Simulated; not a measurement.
# H2BaPd2, PBE: a self-consistent calculation at fixed positions

Program: an electronic-structure code (development build), plane waves with its own PAW datasets. The cell is a known structure type with other elements put in, at an estimated volume. It was generated, and needn't be a real material.

## Input

Lengths are in Å, energies in eV and positions fractional. Keys for the starting density, mixing and convergence are left out.

```yaml
crystal:
  lattice:
    - [2.208189, 3.824693, 0.0]
    - [-2.208189, 3.824693, 0.0]
    - [0.0, 0.0, 4.777696]
  atoms:
    - { symbol: H, position: [0.3333, 0.3334, 0.1232] }
    - { symbol: H, position: [0.6667, 0.6666, 0.8768] }
    - { symbol: Ba, position: [0.0, 0.0, 0.0] }
    - { symbol: Pd, position: [0.3333, 0.3334, 0.468] }
    - { symbol: Pd, position: [0.6667, 0.6666, 0.532] }
kpoints:
  mp_grid: { grid: [5, 5, 4], shift: [0.0, 0.0, 0.0] }
magnetization:
  spin_polarized: false
scf:
  occupations: { method: methfessel_paxton, width: 0.0736 }
  lower_state_search: "off"
hamiltonian:
  pseudopotentials: { kind: paw }
  xc: pbe
basis:
  ecutwfc: 420
```

## Result

- Free energy: -19927.7523 eV per cell, -3985.5505 eV per atom (its zero depends on the PAW datasets)
- Energy extrapolated to zero smearing: -19927.7514 eV per cell
- Valence electrons: 48
- k-points at the start of the run: 33
- Spin: not polarised

Electrons near each atom are the smooth valence density's integral over a sphere (radii in Å: H 0.66, Ba 1.40, Pd 1.40). The spheres may overlap, only waves up to 11 Å⁻¹ are summed, and the values aren't ionic charges.

| Atom | Electrons |
|---|---|
| H 1 | 0.68 |
| H 2 | 0.68 |
| Ba 3 | 7.41 |
| Pd 4 | 17.43 |
| Pd 5 | 17.43 |

Long-wave Fourier components of the smooth valence density, as its integral over the cell times exp(-iG·r), in electrons:

| h k l | d, Å | Re | Im |
|---|---|---|---|
| 0 0 1 | 4.778 | -22.0 | 0.00 |
| 0 1 0 | 3.825 | -9.48 | 0.00 |
| 1 1 0 | 3.825 | -9.46 | 0.00 |
| 1 0 0 | 3.825 | -9.46 | 0.00 |
| 0 1 1 | 2.986 | 9.31 | 0.00 |
| 0 1 -1 | 2.986 | 19.2 | 0.00 |
| 1 0 1 | 2.986 | 9.29 | 0.00 |
| 1 0 -1 | 2.986 | 19.2 | 0.00 |
| 1 1 1 | 2.986 | 19.2 | 0.00 |
| 1 1 -1 | 2.986 | 9.29 | 0.00 |
| 0 0 2 | 2.389 | 19.3 | 0.00 |
| 1 2 0 | 2.208 | 19.4 | 0.00 |
| 1 -1 0 | 2.208 | 19.4 | 0.00 |
| 2 1 0 | 2.208 | 19.4 | 0.00 |

This state isn't known to be the ground state.
